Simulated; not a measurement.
# Cs2Cd6Ir4, PBE with spin-orbit coupling: a self-consistent calculation at fixed positions

Program: an electronic-structure code (development build), plane waves with its own PAW datasets. The cell is a known structure type with other elements put in, then strained and with its atoms displaced. It was generated, and needn't be a real material.

## Input

Lengths are in Å, energies in eV and positions fractional. Keys for the starting density, mixing and convergence are left out.

```yaml
crystal:
  lattice:
    - [0.037402, 4.343678, -0.071826]
    - [8.046257, -2.101338, 0.124597]
    - [3.280568, 0.165276, -8.272686]
  atoms:
    - { symbol: Cs, position: [0.076918, 0.244382, 0.961327] }
    - { symbol: Cs, position: [0.900503, 0.747806, 0.019846] }
    - { symbol: Cd, position: [0.615336, 0.184333, 0.368187] }
    - { symbol: Cd, position: [0.363342, 0.806731, 0.658156] }
    - { symbol: Ir, position: [0.428067, 0.024932, 0.768111] }
    - { symbol: Ir, position: [0.490862, 0.919428, 0.239079] }
    - { symbol: Cd, position: [0.049745, 0.119292, 0.622966] }
    - { symbol: Cd, position: [0.955112, 0.82472, 0.426183] }
    - { symbol: Ir, position: [0.139239, 0.359746, 0.328537] }
    - { symbol: Ir, position: [0.837236, 0.615792, 0.705586] }
    - { symbol: Cd, position: [0.691813, 0.382387, 0.57089] }
    - { symbol: Cd, position: [0.301276, 0.628559, 0.433072] }
kpoints:
  mp_grid: { grid: [4, 3, 2], shift: [0.0, 0.5, 0.0] }
magnetization:
  noncollinear: true
  spin_orbit: true
scf:
  occupations: { method: fermi_dirac }
hamiltonian:
  pseudopotentials: { kind: paw_fr }
  xc: pbe
basis:
  ecutwfc: 420
```

## Result

- Free energy: -108749.4049 eV per cell, -9062.4504 eV per atom (its zero depends on the PAW datasets)
- Energy extrapolated to zero smearing: -108749.2946 eV per cell
- Valence electrons: 206
- k-points at the start of the run: 14
- Spin: spinor wavefunctions, with every site's spin moment under 0.01 μB

Electrons near each atom are the smooth valence density's integral over a sphere (radii in Å: Cs 1.40, Cd 1.40, Ir 1.40). The spheres may overlap, only waves up to 11 Å⁻¹ are summed, and the values aren't ionic charges.

| Atom | Electrons |
|---|---|
| Cs 1 | 6.70 |
| Cs 2 | 6.72 |
| Cd 3 | 19.09 |
| Cd 4 | 19.34 |
| Ir 5 | 16.28 |
| Ir 6 | 15.97 |
| Cd 7 | 19.25 |
| Cd 8 | 19.17 |
| Ir 9 | 16.00 |
| Ir 10 | 16.08 |
| Cd 11 | 18.92 |
| Cd 12 | 19.20 |

Long-wave Fourier components of the smooth valence density, as its integral over the cell times exp(-iG·r), in electrons:

| h k l | d, Å | Re | Im |
|---|---|---|---|
| 0 0 1 | 8.305 | -81.6 | 9.13 |
| 0 1 0 | 7.530 | 17.0 | 8.70 |
| 0 1 1 | 6.953 | 1.06 | 2.82 |
| 0 1 -1 | 4.790 | 15.2 | -5.30 |
| 0 1 2 | 4.355 | -17.3 | -5.25 |
| 1 0 0 | 4.176 | -3.67 | -6.88 |
| 1 -1 0 | 4.167 | -29.6 | -8.39 |
| 0 0 2 | 4.152 | -11.4 | 3.71 |
| 0 2 1 | 4.011 | 37.6 | 11.7 |
| 1 0 1 | 3.945 | -3.50 | 5.19 |
| 1 -1 -1 | 3.829 | -15.0 | -0.39 |
| 0 2 0 | 3.765 | -21.0 | 1.72 |
| 1 -1 1 | 3.628 | 35.1 | 9.55 |
| 1 0 -1 | 3.549 | 0.62 | -3.30 |

This state isn't known to be the ground state.
